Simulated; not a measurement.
# CrCo, PBE: a self-consistent calculation at fixed positions

Program: an electronic-structure code (development build), plane waves with its own PAW datasets. The cell is a known structure type with other elements put in, at an estimated volume. It was generated, and needn't be a real material.

## Input

Lengths are in Å, energies in eV and positions fractional. Keys for the starting density, mixing and convergence are left out.

```yaml
crystal:
  lattice:
    - [2.55937689, 0.0, 0.0]
    - [-1.27968844, 2.2164854, 0.0]
    - [0.0, 0.0, 4.14619055]
  atoms:
    - { symbol: Cr, position: [0.333333333, 0.666666667, 0.25], spin: 2.19, spin_axis: [0.0, 0.0, 1.0] }
    - { symbol: Co, position: [0.666666667, 0.333333333, 0.75], spin: 2.19, spin_axis: [0.86603, 0.0, -0.5] }
kpoints:
  mp_grid: { grid: [8, 8, 4], shift: [0.0, 0.0, 0.0] }
magnetization:
  noncollinear: true
  spin_orbit: false
scf:
  occupations: { method: gaussian, width: 0.1582 }
hamiltonian:
  pseudopotentials: { kind: paw }
  xc: pbe
basis:
  ecutwfc: 420
```

## Result

The moments were held by a constraint that the input above leaves out: spin_locking {"lock_directions": true}.

- Free energy: -8503.6101 eV per cell, -4251.8050 eV per atom (its zero depends on the PAW datasets)
- Energy extrapolated to zero smearing: -8503.5970 eV per cell
- Valence electrons: 31
- k-points at the start of the run: 30
- Spin: spinor wavefunctions
- Total spin moment of the cell: about (0.4, 0.0, -0.2) μB

Electrons near each atom are the smooth valence density's integral over a sphere (radii in Å: Cr 1.40, Co 1.39). The spheres may overlap, only waves up to 11 Å⁻¹ are summed, and the values aren't ionic charges. The spin moments are the program's own, under a smooth weight round each atom that overlaps its neighbours', so an atom can show some of a neighbour's spin and they needn't add up to the total.

| Atom | Electrons | Spin moment (x, y, z), μB |
|---|---|---|
| Cr 1 | 13.78 | 0.00, 0.00, 0.06 |
| Co 2 | 17.01 | 0.40, 0.00, -0.23 |

Long-wave Fourier components of the smooth valence density, as its integral over the cell times exp(-iG·r), in electrons:

| h k l | d, Å | Re | Im |
|---|---|---|---|
| 0 0 1 | 4.146 | 0.00 | 3.20 |
| 0 1 0 | 2.216 | -8.81 | -2.68 |
| 1 0 0 | 2.216 | -8.81 | 2.68 |
| 1 -1 0 | 2.216 | -8.81 | -2.68 |
| 0 0 2 | 2.073 | -16.6 | 0.00 |
| 0 1 1 | 1.955 | 13.6 | -1.48 |
| 0 1 -1 | 1.955 | -13.6 | 1.48 |
| 1 0 1 | 1.955 | -13.6 | -1.48 |
| 1 0 -1 | 1.955 | 13.6 | 1.48 |
| 1 -1 1 | 1.955 | 13.6 | -1.48 |
| 1 -1 -1 | 1.955 | -13.6 | 1.48 |
| 0 1 2 | 1.514 | 5.84 | 2.24 |
| 0 1 -2 | 1.514 | 5.84 | 2.24 |
| 1 0 2 | 1.514 | 5.84 | -2.24 |
